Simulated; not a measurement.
# O6Sr2FeW, LDA: a self-consistent calculation at fixed positions

Program: an electronic-structure code (development build), plane waves with its own PAW datasets. The cell is a known structure type with other elements put in, at an estimated volume. It was generated, and needn't be a real material.

## Input

Lengths are in Å, energies in eV and positions fractional. Keys for the starting density, mixing and convergence are left out.

```yaml
crystal:
  lattice:
    - [0.0, 5.47620681, 0.0]
    - [5.47620681, 0.0, 0.0]
    - [2.73810341, 2.73810341, -4.24477039]
  atoms:
    - { symbol: O, position: [0.2261, 0.2261, 0.5478] }
    - { symbol: O, position: [0.7739, 0.7739, 0.4522] }
    - { symbol: Sr, position: [0.75, 0.25, 0.5] }
    - { symbol: Sr, position: [0.25, 0.75, 0.5] }
    - { symbol: O, position: [0.2872, 0.207, 0.0] }
    - { symbol: O, position: [0.207, 0.7128, 0.0] }
    - { symbol: O, position: [0.7128, 0.793, 0.0] }
    - { symbol: O, position: [0.793, 0.2872, 0.0] }
    - { symbol: Fe, position: [0.5, 0.5, 0.0] }
    - { symbol: W, position: [0.0, 0.0, 0.0] }
kpoints:
  mp_grid: { grid: [4, 4, 4], shift: [0.0, 0.0, 0.0] }
magnetization:
  spin_polarized: true
  magnetic_field: 11.25
scf:
  occupations: { method: gaussian, width: 0.0424 }
hamiltonian:
  pseudopotentials: { kind: paw }
  xc: lda
basis:
  ecutwfc: 420
```

## Result

- Free energy: -24779.1832 eV per cell, -2477.9183 eV per atom (its zero depends on the PAW datasets)
- Energy extrapolated to zero smearing: -24779.1806 eV per cell
- Valence electrons: 86
- k-points at the start of the run: 36 (the crystal's symmetry wasn't imposed)
- Spin: collinear
- Total spin moment of the cell: about 4.0 μB

Electrons near each atom are the smooth valence density's integral over a sphere (radii in Å: O 0.95, Sr 1.40, Fe 1.40, W 1.40). The spheres may overlap, only waves up to 11 Å⁻¹ are summed, and the values aren't ionic charges. The spin moments are the program's own, from other spheres that don't overlap.

| Atom | Electrons | Spin moment, μB |
|---|---|---|
| O 1 | 5.69 | 0.06 |
| O 2 | 5.69 | 0.06 |
| Sr 3 | 8.03 | 0.00 |
| Sr 4 | 8.03 | 0.00 |
| O 5 | 5.72 | 0.09 |
| O 6 | 5.72 | 0.09 |
| O 7 | 5.72 | 0.09 |
| O 8 | 5.72 | 0.09 |
| Fe 9 | 15.81 | 3.31 |
| W 10 | 13.52 | -0.06 |

Long-wave Fourier components of the smooth valence density, as the integral over the cell of the density times exp(-iG·r), in electrons:

| h k l | d, Å | Re | Im |
|---|---|---|---|
| 0 1 1 | 4.602 | -1.39 | 0.00 |
| 1 0 1 | 4.602 | -1.39 | 0.00 |
| 0 1 0 | 4.602 | -1.39 | 0.00 |
| 1 0 0 | 4.602 | -1.39 | 0.00 |
| 0 0 1 | 4.245 | 20.9 | 0.00 |
| 1 1 1 | 3.872 | 18.7 | 0.00 |
| 1 -1 0 | 3.872 | 18.7 | 0.00 |
| 1 1 2 | 2.861 | 17.1 | 0.00 |
| 1 -1 1 | 2.861 | 17.1 | 0.00 |
| 1 -1 -1 | 2.861 | 17.1 | 0.00 |
| 1 1 0 | 2.861 | 17.1 | 0.00 |
| 0 2 1 | 2.738 | 19.1 | 0.00 |
| 2 0 1 | 2.738 | 19.1 | 0.00 |
| 0 1 2 | 2.514 | -7.55 | 0.00 |

This state isn't known to be the ground state.
